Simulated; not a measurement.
# SBeO4, r2SCAN: a self-consistent calculation at fixed positions

Program: an electronic-structure code (development build), plane waves with its own PAW datasets. The cell is strained, with displaced atoms. It was generated, and needn't be a real material.

## Input

Lengths are in Å, energies in eV and positions fractional. Keys for the starting density, mixing and convergence are left out.

```yaml
crystal:
  lattice:
    - [0.08072, 4.559751, -0.074527]
    - [4.344373, 0.08072, 0.004766]
    - [2.208884, 2.377499, -3.558407]
  atoms:
    - { symbol: S, position: [0.014338, 0.037224, 0.989373] }
    - { symbol: Be, position: [0.793009, 0.261703, 0.456228] }
    - { symbol: O, position: [0.387939, 0.017028, 0.731921] }
    - { symbol: O, position: [0.020709, 0.107765, 0.269619] }
    - { symbol: O, position: [0.900022, 0.25109, 0.768185] }
    - { symbol: O, position: [0.717964, 0.651862, 0.290923] }
kpoints:
  mp_grid: { grid: [5, 5, 5], shift: [0.5, 0.0, 0.0] }
magnetization:
  spin_polarized: false
scf:
  occupations: { method: fermi_dirac }
  lower_state_search: "off"
hamiltonian:
  pseudopotentials: { kind: paw }
  xc: r2scan
basis:
  ecutwfc: 500
```

## Result

- Free energy: -3273.1920 eV per cell, -545.5320 eV per atom (its zero depends on the PAW datasets)
- Energy extrapolated to zero smearing: -3273.1920 eV per cell
- Valence electrons: 32
- k-points at the start of the run: 63
- Spin: not polarised

Electrons near each atom are the smooth valence density's integral over a sphere (radii in Å: S 1.32, Be 1.31, O 0.95). The spheres may overlap, only waves up to 11 Å⁻¹ are summed, and the values aren't ionic charges.

| Atom | Electrons |
|---|---|
| S 1 | 9.56 |
| Be 2 | 5.28 |
| O 3 | 5.95 |
| O 4 | 6.06 |
| O 5 | 6.14 |
| O 6 | 5.87 |

Long-wave Fourier components of the smooth valence density, as the integral over the cell of the density times exp(-iG·r), in electrons:

| h k l | d, Å | Re | Im |
|---|---|---|---|
| 1 0 1 | 3.884 | 8.17 | -5.11 |
| 1 0 0 | 3.770 | 7.34 | 4.41 |
| 0 1 0 | 3.701 | 8.73 | -5.89 |
| 0 1 1 | 3.691 | 8.74 | 2.88 |
| 0 0 1 | 3.522 | 0.31 | 0.09 |
| 1 1 1 | 3.202 | 2.68 | -0.68 |
| 1 -1 0 | 3.088 | 4.03 | 1.32 |
| 1 1 2 | 2.394 | 4.36 | 10.6 |
| 1 -1 1 | 2.350 | 0.44 | -9.99 |
| 1 1 0 | 2.345 | 0.52 | -11.0 |
| 1 -1 -1 | 2.294 | 0.00 | 11.6 |
| 2 0 1 | 2.278 | -7.21 | 1.70 |
| 0 2 1 | 2.171 | -5.12 | 1.20 |
| 1 0 2 | 2.115 | -4.41 | -0.33 |

This state isn't known to be the ground state.
